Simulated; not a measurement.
# Rb2Cl6Re, PBE: a self-consistent calculation at fixed positions

Program: an electronic-structure code (development build), plane waves with its own PAW datasets. The cell is a known structure type with other elements put in, then strained and with its atoms displaced. It was generated, and needn't be a real material.

## Input

Lengths are in Å, energies in eV and positions fractional. Keys for the starting density, mixing and convergence are left out.

```yaml
crystal:
  lattice:
    - [0.040258, 5.115394, 4.962259]
    - [5.434166, -0.190441, 5.192958]
    - [5.205837, 5.117764, 0.037888]
  atoms:
    - { symbol: Rb, position: [0.225808, 0.234313, 0.248844] }
    - { symbol: Rb, position: [0.76186, 0.736972, 0.744968] }
    - { symbol: Cl, position: [0.722822, 0.30493, 0.235905] }
    - { symbol: Cl, position: [0.255712, 0.781712, 0.173776] }
    - { symbol: Cl, position: [0.229063, 0.787148, 0.742515] }
    - { symbol: Cl, position: [0.754793, 0.276642, 0.736169] }
    - { symbol: Cl, position: [0.223977, 0.216375, 0.801703] }
    - { symbol: Cl, position: [0.771611, 0.784676, 0.290651] }
    - { symbol: Re, position: [0.027919, 0.987661, 0.000657] }
kpoints:
  mp_grid: { grid: [3, 3, 3], shift: [0.0, 0.5, 0.5] }
magnetization:
  spin_polarized: false
scf:
  occupations: { method: cold, width: 0.0137 }
  lower_state_search: "off"
hamiltonian:
  pseudopotentials: { kind: paw }
  xc: pbe
basis:
  ecutwfc: 420
```

## Result

- Free energy: -23888.4424 eV per cell, -2654.2714 eV per atom (its zero depends on the PAW datasets)
- Energy extrapolated to zero smearing: -23888.4419 eV per cell
- Valence electrons: 75
- k-points at the start of the run: 14
- Spin: not polarised

Electrons near each atom are the smooth valence density's integral over a sphere (radii in Å: Rb 1.40, Cl 1.28, Re 1.40). The spheres may overlap, only waves up to 11 Å⁻¹ are summed, and the values aren't ionic charges.

| Atom | Electrons |
|---|---|
| Rb 1 | 7.43 |
| Rb 2 | 7.44 |
| Cl 3 | 6.12 |
| Cl 4 | 6.45 |
| Cl 5 | 6.19 |
| Cl 6 | 6.14 |
| Cl 7 | 6.36 |
| Cl 8 | 6.24 |
| Re 9 | 13.75 |

Long-wave Fourier components of the smooth valence density, as its integral over the cell times exp(-iG·r), in electrons:

| h k l | d, Å | Re | Im |
|---|---|---|---|
| 0 1 0 | 6.240 | 14.8 | 0.91 |
| 1 1 1 | 5.944 | 16.5 | -2.32 |
| 0 0 1 | 5.889 | 15.1 | 0.49 |
| 1 0 0 | 5.876 | 15.3 | -1.78 |
| 0 1 1 | 5.292 | 9.26 | -0.16 |
| 1 0 1 | 5.207 | 9.50 | -6.21 |
| 1 1 0 | 5.051 | 10.5 | -6.85 |
| 1 -1 0 | 3.777 | 11.8 | -8.26 |
| 1 2 1 | 3.750 | 13.0 | 6.60 |
| 0 1 -1 | 3.693 | 12.3 | -0.07 |
| 1 1 2 | 3.649 | 10.1 | -6.63 |
| 1 0 -1 | 3.564 | 10.6 | -7.35 |
| 2 1 1 | 3.562 | 11.5 | 1.60 |
| 0 2 1 | 3.263 | 10.9 | 0.29 |

This state isn't known to be the ground state.
